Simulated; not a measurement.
# Pd2Ga2, HSE06: a self-consistent calculation at fixed positions

Program: an electronic-structure code (development build), plane waves with its own PAW datasets. The cell is a known structure type with other elements put in, at an estimated volume. It was generated, and needn't be a real material.

## Input

Lengths are in Å, energies in eV and positions fractional. Keys for the starting density, mixing and convergence are left out.

```yaml
crystal:
  lattice:
    - [1.943583, 3.36638, 0.0]
    - [-1.943583, 3.36638, 0.0]
    - [0.0, 0.0, 4.697474]
  atoms:
    - { symbol: Pd, position: [0.3333, 0.3334, 0.25] }
    - { symbol: Pd, position: [0.6666, 0.6667, 0.75] }
    - { symbol: Ga, position: [0.0, 0.0, 0.0] }
    - { symbol: Ga, position: [0.0, 0.0, 0.5] }
kpoints:
  mp_grid: { grid: [3, 3, 2], shift: [0, 0, 0] }
magnetization:
  spin_polarized: false
scf:
  occupations: { method: cold, width: 0.0106 }
hamiltonian:
  pseudopotentials: { kind: paw }
  xc: hse06
basis:
  ecutwfc: 420
```

## Result

The hybrid ran on the mesh above. Its free energy and density were then corrected to a 5×5×4 mesh, by adding the change that a PBE run showed between the two meshes.

- Free energy: -21518.8195 eV per cell, -5379.7049 eV per atom (its zero depends on the PAW datasets)
- Valence electrons: 62
- k-points at the start of the run: 8
- Spin: not polarised

Electrons near each atom are the smooth valence density's integral over a sphere (radii in Å: Pd 1.40, Ga 1.40). The spheres may overlap, only waves up to 11 Å⁻¹ are summed, and the values aren't ionic charges.

| Atom | Electrons |
|---|---|
| Pd 1 | 17.52 |
| Pd 2 | 17.52 |
| Ga 3 | 12.54 |
| Ga 4 | 12.54 |

Long-wave Fourier components of the smooth valence density, as the integral over the cell of the density times exp(-iG·r), in electrons:

| h k l | d, Å | Re | Im |
|---|---|---|---|
| 0 1 0 | 3.366 | 6.54 | 0.00 |
| 1 0 0 | 3.366 | 6.54 | 0.00 |
| 1 1 0 | 3.366 | 6.54 | 0.00 |
| 0 1 1 | 2.736 | -18.7 | 0.01 |
| 0 1 -1 | 2.736 | 18.7 | -0.01 |
| 1 0 1 | 2.736 | -18.7 | -0.01 |
| 1 0 -1 | 2.736 | 18.7 | 0.01 |
| 1 1 1 | 2.736 | 18.7 | 0.00 |
| 1 1 -1 | 2.736 | -18.7 | 0.00 |
| 0 0 2 | 2.349 | -2.97 | 0.00 |
| 1 -1 0 | 1.944 | 27.8 | 0.01 |
| 1 2 0 | 1.944 | 27.8 | 0.00 |
| 2 1 0 | 1.944 | 27.8 | 0.00 |
| 0 1 2 | 1.926 | 20.4 | 0.00 |

This state isn't known to be the ground state.
